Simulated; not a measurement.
# LaPd2Si2, PBE: a self-consistent calculation at fixed positions

Program: an electronic-structure code (development build), plane waves with its own PAW datasets. The cell is strained, with displaced atoms. It was generated, and needn't be a real material.

## Input

Lengths are in Å, energies in eV and positions fractional. Keys for the starting density, mixing and convergence are left out.

```yaml
crystal:
  lattice:
    - [0.051146, 4.211815, -0.18717]
    - [4.29224, 0.051146, 0.02758]
    - [2.139892, 2.347298, -4.976371]
  atoms:
    - { symbol: La, position: [0.986582, 0.988409, 0.99679] }
    - { symbol: Pd, position: [0.763591, 0.286226, 0.501732] }
    - { symbol: Pd, position: [0.207658, 0.714042, 0.525884] }
    - { symbol: Si, position: [0.338353, 0.364192, 0.293368] }
    - { symbol: Si, position: [0.646281, 0.662836, 0.718012] }
kpoints:
  mp_grid: { grid: [5, 5, 4], shift: [0.0, 0.0, 0.0] }
magnetization:
  spin_polarized: false
scf:
  occupations: { method: fermi_dirac }
  lower_state_search: "off"
hamiltonian:
  pseudopotentials: { kind: paw }
  xc: pbe
basis:
  ecutwfc: 420
```

## Result

- Free energy: -21470.4863 eV per cell, -4294.0973 eV per atom (its zero depends on the PAW datasets)
- Energy extrapolated to zero smearing: -21470.4442 eV per cell
- Valence electrons: 55
- k-points at the start of the run: 51
- Spin: not polarised

Electrons near each atom are the smooth valence density's integral over a sphere (radii in Å: La 1.40, Pd 1.40, Si 1.40). The spheres may overlap, only waves up to 11 Å⁻¹ are summed, and the values aren't ionic charges.

| Atom | Electrons |
|---|---|
| La 1 | 8.24 |
| Pd 2 | 17.81 |
| Pd 3 | 17.84 |
| Si 4 | 3.90 |
| Si 5 | 4.03 |

Long-wave Fourier components of the smooth valence density, as the integral over the cell of the density times exp(-iG·r), in electrons:

| h k l | d, Å | Re | Im |
|---|---|---|---|
| 0 0 1 | 4.882 | -23.9 | 2.81 |
| 1 0 1 | 3.987 | 0.49 | 0.58 |
| 0 1 0 | 3.950 | -2.69 | 0.65 |
| 0 1 1 | 3.908 | 7.47 | 0.49 |
| 1 0 0 | 3.739 | 8.23 | 0.80 |
| 1 1 1 | 3.039 | -16.1 | 0.47 |
| 1 -1 0 | 2.964 | -17.1 | -1.77 |
| 1 0 2 | 2.690 | 5.07 | 0.32 |
| 1 1 2 | 2.645 | 22.9 | -1.05 |
| 1 -1 1 | 2.619 | 23.2 | 0.16 |
| 0 1 -1 | 2.611 | 10.4 | 0.63 |
| 0 1 2 | 2.575 | 2.52 | 0.42 |
| 1 1 0 | 2.520 | 20.5 | 2.07 |
| 1 0 -1 | 2.469 | -1.22 | -0.61 |

This state isn't known to be the ground state.
